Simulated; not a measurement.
# Ag3SI, a composed functional: a self-consistent calculation at fixed positions

Program: an electronic-structure code (development build), plane waves with its own PAW datasets. The cell is strained, with displaced atoms. It was generated, and needn't be a real material.

## Input

Lengths are in Å, energies in eV and positions fractional. Keys for the starting density, mixing and convergence are left out.

```yaml
crystal:
  lattice:
    - [4.878394, -0.017592, -0.101271]
    - [-0.017592, 4.756173, 0.063877]
    - [-0.101271, 0.063877, 4.897743]
  atoms:
    - { symbol: Ag, position: [0.521173, 0.895292, 0.017975] }
    - { symbol: Ag, position: [0.019173, 0.522319, 0.893455] }
    - { symbol: Ag, position: [0.898226, 0.019176, 0.526956] }
    - { symbol: S, position: [0.031841, 0.036577, 0.040551] }
    - { symbol: I, position: [0.501883, 0.506164, 0.490331] }
kpoints:
  mp_grid: { grid: [4, 4, 4], shift: [0.0, 0.0, 0.0] }
magnetization:
  spin_polarized: false
scf:
  occupations: { method: fermi_dirac }
  lower_state_search: "off"
hamiltonian:
  pseudopotentials: { kind: paw }
  xc: { exchange: r2scan, correlation: pbe }
basis:
  ecutwfc: 500
```

## Result

- Free energy: -31245.0602 eV per cell, -6249.0120 eV per atom (its zero depends on the PAW datasets)
- Energy extrapolated to zero smearing: -31245.0601 eV per cell
- Valence electrons: 80
- k-points at the start of the run: 36
- Spin: not polarised

Electrons near each atom are the smooth valence density's integral over a sphere (radii in Å: Ag 1.40, S 1.32, I 1.40). The spheres may overlap, only waves up to 11 Å⁻¹ are summed, and the values aren't ionic charges.

| Atom | Electrons |
|---|---|
| Ag 1 | 18.01 |
| Ag 2 | 18.05 |
| Ag 3 | 18.01 |
| S 4 | 5.52 |
| I 5 | 15.11 |

Long-wave Fourier components of the smooth valence density, as its integral over the cell times exp(-iG·r), in electrons:

| h k l | d, Å | Re | Im |
|---|---|---|---|
| 0 0 1 | 4.893 | 3.37 | 8.89 |
| 1 0 0 | 4.875 | 3.59 | 9.04 |
| 0 1 0 | 4.755 | 3.37 | 9.56 |
| 1 0 -1 | 3.527 | 0.96 | -20.4 |
| 0 1 1 | 3.456 | 0.80 | 2.86 |
| 1 -1 0 | 3.415 | 0.95 | 19.4 |
| 1 1 0 | 3.393 | 0.81 | 1.56 |
| 1 0 1 | 3.385 | 0.15 | 3.42 |
| 0 1 -1 | 3.366 | 0.92 | 17.7 |
| 1 -1 -1 | 2.865 | -34.0 | 6.29 |
| 1 1 -1 | 2.801 | -33.3 | -4.52 |
| 1 1 1 | 2.775 | -40.8 | -15.1 |
| 1 -1 1 | 2.740 | -33.4 | -6.10 |
| 0 0 2 | 2.447 | 32.6 | 4.63 |

This state isn't known to be the ground state.
